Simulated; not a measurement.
# LaCoO3, PBE: a self-consistent calculation at fixed positions

Program: an electronic-structure code (development build), plane waves with its own PAW datasets. The cell is a known structure type with other elements put in, then strained and with its atoms displaced. It was generated, and needn't be a real material.

## Input

Lengths are in Å, energies in eV and positions fractional. Keys for the starting density, mixing and convergence are left out.

```yaml
crystal:
  lattice:
    - [3.841014, -0.068468, -0.00574]
    - [-0.068468, 3.710009, -0.021552]
    - [-0.00574, -0.021552, 3.918016]
  atoms:
    - { symbol: La, position: [0.012262, 0.037233, 0.020474] }
    - { symbol: Co, position: [0.4916, 0.476778, 0.492351] }
    - { symbol: O, position: [0.440387, 0.513799, 0.005597] }
    - { symbol: O, position: [0.985828, 0.474451, 0.43864] }
    - { symbol: O, position: [0.496723, 0.006816, 0.463417] }
kpoints:
  mp_grid: { grid: [5, 5, 5], shift: [0.0, 0.5, 0.5] }
magnetization:
  spin_polarized: false
scf:
  occupations: { method: fermi_dirac }
  lower_state_search: "off"
hamiltonian:
  pseudopotentials: { kind: paw }
  xc: pbe
basis:
  ecutwfc: 420
```

## Result

- Free energy: -13081.4913 eV per cell, -2616.2983 eV per atom (its zero depends on the PAW datasets)
- Energy extrapolated to zero smearing: -13081.4379 eV per cell
- Valence electrons: 46
- k-points at the start of the run: 63
- Spin: not polarised

Electrons near each atom are the smooth valence density's integral over a sphere (radii in Å: La 1.40, Co 1.39, O 0.95). The spheres may overlap, only waves up to 11 Å⁻¹ are summed, and the values aren't ionic charges.

| Atom | Electrons |
|---|---|
| La 1 | 8.27 |
| Co 2 | 17.98 |
| O 3 | 5.69 |
| O 4 | 5.72 |
| O 5 | 5.76 |

Long-wave Fourier components of the smooth valence density, as the integral over the cell of the density times exp(-iG·r), in electrons:

| h k l | d, Å | Re | Im |
|---|---|---|---|
| 0 0 1 | 3.918 | -12.7 | -4.71 |
| 1 0 0 | 3.839 | -12.8 | -2.69 |
| 0 1 0 | 3.708 | -13.1 | -3.84 |
| 1 0 -1 | 2.747 | 11.5 | -1.09 |
| 1 0 1 | 2.738 | 11.5 | -1.84 |
| 1 -1 0 | 2.717 | 10.5 | 1.33 |
| 0 1 -1 | 2.708 | 10.9 | 1.24 |
| 0 1 1 | 2.678 | 9.90 | 2.99 |
| 1 1 0 | 2.620 | 10.2 | 1.58 |
| 1 -1 1 | 2.239 | 1.49 | 4.13 |
| 1 -1 -1 | 2.226 | 1.26 | 1.59 |
| 1 1 -1 | 2.188 | 1.65 | -2.16 |
| 1 1 1 | 2.168 | 1.07 | 0.26 |
| 0 0 2 | 1.959 | 18.2 | 3.70 |

This state isn't known to be the ground state. Spin polarisation was switched off, and a magnetic state may lie much lower.
